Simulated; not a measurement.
# Zn8Sb8, a composed functional: a self-consistent calculation at fixed positions

Program: an electronic-structure code (development build), plane waves with its own PAW datasets. The cell is a known structure type with other elements put in, at an estimated volume, with no exact symmetry. It was generated, and needn't be a real material.

## Input

Lengths are in Å, energies in eV and positions fractional. Keys for the starting density, mixing and convergence are left out.

```yaml
crystal:
  lattice:
    - [6.16685155, -0.01813783, 0.02809132]
    - [-0.02258073, 7.7433126, -0.13024894]
    - [0.03666191, -0.13654204, 8.07740247]
  atoms:
    - { symbol: Zn, position: [0.453857, 0.133113, 0.932502] }
    - { symbol: Zn, position: [0.009231, 0.882169, 0.366912] }
    - { symbol: Zn, position: [0.957793, 0.364899, 0.161789] }
    - { symbol: Zn, position: [0.544544, 0.592913, 0.657386] }
    - { symbol: Zn, position: [0.542363, 0.898293, 0.128704] }
    - { symbol: Zn, position: [0.967012, 0.06319, 0.686365] }
    - { symbol: Zn, position: [0.105081, 0.652942, 0.879786] }
    - { symbol: Zn, position: [0.440036, 0.393446, 0.371836] }
    - { symbol: Sb, position: [0.080356, 0.04572, 0.127726] }
    - { symbol: Sb, position: [0.345402, 0.926053, 0.634146] }
    - { symbol: Sb, position: [0.595129, 0.443647, 0.874872] }
    - { symbol: Sb, position: [0.840274, 0.614118, 0.383837] }
    - { symbol: Sb, position: [0.874458, 0.942495, 0.892471] }
    - { symbol: Sb, position: [0.632283, 0.076763, 0.409811] }
    - { symbol: Sb, position: [0.350647, 0.58594, 0.081195] }
    - { symbol: Sb, position: [0.156731, 0.381922, 0.56919] }
kpoints:
  mp_grid: { grid: [3, 3, 3], shift: [0.5, 0.0, 0.5] }
magnetization:
  spin_polarized: false
scf:
  occupations: { method: fermi_dirac, width: 0.1063 }
  lower_state_search: "off"
hamiltonian:
  pseudopotentials: { kind: paw }
  xc: { exchange: r2scan, correlation: pbesol }
basis:
  ecutwfc: 500
```

## Result

- Free energy: -78705.2532 eV per cell, -4919.0783 eV per atom (its zero depends on the PAW datasets)
- Energy extrapolated to zero smearing: -78705.2346 eV per cell
- Valence electrons: 216
- k-points at the start of the run: 14
- Spin: not polarised

Electrons near each atom are the smooth valence density's integral over a sphere (radii in Å: Zn 1.40, Sb 1.40). The spheres may overlap, only waves up to 11 Å⁻¹ are summed, and the values aren't ionic charges.

| Atom | Electrons |
|---|---|
| Zn 1 | 11.16 |
| Zn 2 | 11.55 |
| Zn 3 | 11.07 |
| Zn 4 | 11.50 |
| Zn 5 | 11.21 |
| Zn 6 | 11.82 |
| Zn 7 | 11.29 |
| Zn 8 | 11.28 |
| Sb 9 | 13.46 |
| Sb 10 | 13.16 |
| Sb 11 | 13.53 |
| Sb 12 | 13.21 |
| Sb 13 | 13.77 |
| Sb 14 | 13.17 |
| Sb 15 | 13.44 |
| Sb 16 | 13.14 |

Long-wave Fourier components of the smooth valence density, as its integral over the cell times exp(-iG·r), in electrons:

| h k l | d, Å | Re | Im |
|---|---|---|---|
| 0 0 1 | 8.074 | 4.72 | -0.81 |
| 0 1 0 | 7.740 | 8.37 | 4.37 |
| 1 0 0 | 6.167 | -0.74 | -4.67 |
| 0 1 -1 | 5.684 | 6.99 | 2.99 |
| 0 1 1 | 5.495 | 1.44 | 4.48 |
| 1 0 1 | 4.922 | 4.09 | -11.2 |
| 1 0 -1 | 4.880 | -8.68 | 3.77 |
| 1 -1 0 | 4.836 | 18.5 | 2.80 |
| 1 1 0 | 4.810 | 15.6 | 11.5 |
| 1 -1 1 | 4.201 | -2.68 | 11.8 |
| 1 1 -1 | 4.158 | 12.6 | -13.1 |
| 1 1 1 | 4.107 | 17.4 | 16.7 |
| 1 -1 -1 | 4.098 | -7.40 | -2.47 |
| 0 0 2 | 4.037 | 9.64 | 5.06 |

This state isn't known to be the ground state.
